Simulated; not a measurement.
# Sr4Mg4F15As, a composed functional: a self-consistent calculation at fixed positions

Program: an electronic-structure code (development build), plane waves with its own PAW datasets. The cell is a crystal's, with a point defect. It was generated, and needn't be a real material.

## Input

Lengths are in Å, energies in eV and positions fractional. Keys for the starting density, mixing and convergence are left out.

```yaml
crystal:
  lattice:
    - [8.248872, -0.085582, -0.047735]
    - [2.140952, -7.529104, 0.011228]
    - [0.034179, 0.018027, -5.754934]
  atoms:
    - { symbol: Sr, position: [0.176724, 0.297197, 0.971435] }
    - { symbol: Sr, position: [0.694718, 0.29683, 0.963436] }
    - { symbol: Sr, position: [0.353199, 0.665424, 0.447149] }
    - { symbol: Sr, position: [0.810993, 0.699899, 0.443607] }
    - { symbol: Mg, position: [0.469095, 0.16461, 0.403781] }
    - { symbol: Mg, position: [0.955718, 0.167567, 0.418704] }
    - { symbol: Mg, position: [0.033169, 0.817825, 0.869406] }
    - { symbol: Mg, position: [0.55781, 0.824743, 0.903643] }
    - { symbol: F, position: [0.422677, 0.30741, 0.732008] }
    - { symbol: F, position: [0.915279, 0.319616, 0.688967] }
    - { symbol: F, position: [0.082506, 0.678039, 0.178673] }
    - { symbol: F, position: [0.570738, 0.67022, 0.189658] }
    - { symbol: F, position: [0.028038, 0.938088, 0.55359] }
    - { symbol: As, position: [0.521518, 0.917033, 0.543075] }
    - { symbol: F, position: [0.476936, 0.105064, 0.057536] }
    - { symbol: F, position: [0.970856, 0.098864, 0.061419] }
    - { symbol: F, position: [0.399426, 0.398348, 0.232941] }
    - { symbol: F, position: [0.904507, 0.382452, 0.215867] }
    - { symbol: F, position: [0.10448, 0.582366, 0.69451] }
    - { symbol: F, position: [0.63906, 0.599708, 0.68545] }
    - { symbol: F, position: [0.199805, 0.170693, 0.369375] }
    - { symbol: F, position: [0.694264, 0.169289, 0.382984] }
    - { symbol: F, position: [0.261527, 0.823793, 0.86394] }
    - { symbol: F, position: [0.790972, 0.822016, 0.888425] }
kpoints:
  mp_grid: { grid: [3, 3, 3], shift: [0.0, 0.0, 0.0] }
magnetization:
  spin_polarized: false
scf:
  occupations: { method: fermi_dirac, width: 0.0246 }
  lower_state_search: "off"
hamiltonian:
  pseudopotentials: { kind: paw }
  xc: { exchange: r2scan, correlation: pbesol }
basis:
  ecutwfc: 500
```

## Result

- Free energy: -39037.3915 eV per cell, -1626.5580 eV per atom (its zero depends on the PAW datasets)
- Energy extrapolated to zero smearing: -39037.3697 eV per cell
- Valence electrons: 200
- k-points at the start of the run: 14
- Spin: not polarised

Electrons near each atom are the smooth valence density's integral over a sphere (radii in Å: Sr 1.40, Mg 1.40, F 0.96, As 1.40). The spheres may overlap, only waves up to 11 Å⁻¹ are summed, and the values aren't ionic charges.

| Atom | Electrons |
|---|---|
| Sr 1 | 7.96 |
| Sr 2 | 7.97 |
| Sr 3 | 8.05 |
| Sr 4 | 8.08 |
| Mg 5 | 10.07 |
| Mg 6 | 9.80 |
| Mg 7 | 9.62 |
| Mg 8 | 9.62 |
| F 9 | 6.74 |
| F 10 | 6.79 |
| F 11 | 6.75 |
| F 12 | 6.78 |
| F 13 | 6.79 |
| As 14 | 14.47 |
| F 15 | 6.78 |
| F 16 | 6.78 |
| F 17 | 6.79 |
| F 18 | 6.79 |
| F 19 | 6.76 |
| F 20 | 6.78 |
| F 21 | 6.76 |
| F 22 | 6.79 |
| F 23 | 6.77 |
| F 24 | 6.80 |

Long-wave Fourier components of the smooth valence density, as the integral over the cell of the density times exp(-iG·r), in electrons:

| h k l | d, Å | Re | Im |
|---|---|---|---|
| 1 0 0 | 7.910 | -6.18 | 4.80 |
| 0 1 0 | 7.506 | 13.7 | -0.31 |
| 1 1 0 | 6.431 | -7.23 | -2.35 |
| 0 0 1 | 5.755 | -8.53 | 0.76 |
| 1 -1 0 | 4.807 | -3.03 | 5.56 |
| 1 0 1 | 4.683 | 6.44 | 1.25 |
| 1 0 -1 | 4.625 | 8.73 | -4.47 |
| 0 1 -1 | 4.581 | 18.6 | 0.99 |
| 0 1 1 | 4.553 | -30.3 | 5.71 |
| 1 1 1 | 4.299 | 2.88 | 3.43 |
| 1 1 -1 | 4.277 | 4.17 | 7.91 |
| 2 1 0 | 3.998 | 46.5 | -4.89 |
| 2 0 0 | 3.955 | 38.6 | -5.01 |
| 1 2 0 | 3.838 | -3.66 | -5.08 |

This state isn't known to be the ground state.
